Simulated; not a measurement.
# Au2LuIn, PBE: a self-consistent calculation at fixed positions

Program: an electronic-structure code (development build), plane waves with its own PAW datasets. The cell is a known structure type with other elements put in, then strained and with its atoms displaced. It was generated, and needn't be a real material.

## Input

Lengths are in Å, energies in eV and positions fractional. Keys for the starting density, mixing and convergence are left out.

```yaml
crystal:
  lattice:
    - [0.001514, 3.403758, 3.407721]
    - [3.412274, -0.004668, 3.413904]
    - [3.40735, 3.405017, 0.000255]
  atoms:
    - { symbol: Au, position: [0.228106, 0.259923, 0.249772] }
    - { symbol: Au, position: [0.756395, 0.741569, 0.753184] }
    - { symbol: Lu, position: [0.49454, 0.516449, 0.488838] }
    - { symbol: In, position: [0.999673, 0.997924, 0.992566] }
kpoints:
  mp_grid: { grid: [5, 5, 5], shift: [0.0, 0.0, 0.0] }
magnetization:
  spin_polarized: false
scf:
  occupations: { method: fermi_dirac }
  lower_state_search: "off"
hamiltonian:
  pseudopotentials: { kind: paw }
  xc: pbe
basis:
  ecutwfc: 420
```

## Result

- Free energy: -46631.4481 eV per cell, -11657.8620 eV per atom (its zero depends on the PAW datasets)
- Energy extrapolated to zero smearing: -46631.4193 eV per cell
- Valence electrons: 76
- k-points at the start of the run: 63
- Spin: not polarised

Electrons near each atom are the smooth valence density's integral over a sphere (radii in Å: Au 1.40, Lu 1.40, In 1.40). The spheres may overlap, only waves up to 11 Å⁻¹ are summed, and the values aren't ionic charges.

| Atom | Electrons |
|---|---|
| Au 1 | 17.93 |
| Au 2 | 17.93 |
| Lu 3 | 22.94 |
| In 4 | 11.51 |

Long-wave Fourier components of the smooth valence density, as its integral over the cell times exp(-iG·r), in electrons:

| h k l | d, Å | Re | Im |
|---|---|---|---|
| 0 1 0 | 3.942 | -11.9 | 2.16 |
| 1 1 1 | 3.935 | -11.6 | 0.51 |
| 0 0 1 | 3.935 | -10.1 | -0.95 |
| 1 0 0 | 3.933 | -7.87 | -0.53 |
| 1 1 0 | 3.411 | 0.79 | -2.30 |
| 0 1 1 | 3.409 | 0.80 | 0.25 |
| 1 0 1 | 3.407 | 0.83 | 1.32 |
| 1 2 1 | 2.413 | 39.3 | -0.50 |
| 0 1 -1 | 2.412 | 39.1 | -2.66 |
| 1 -1 0 | 2.411 | 38.9 | 2.94 |
| 1 0 -1 | 2.409 | 39.2 | 0.28 |
| 1 1 2 | 2.409 | 39.2 | 2.17 |
| 2 1 1 | 2.408 | 39.0 | 2.44 |
| 1 2 0 | 2.059 | -7.43 | 2.38 |

This state isn't known to be the ground state.
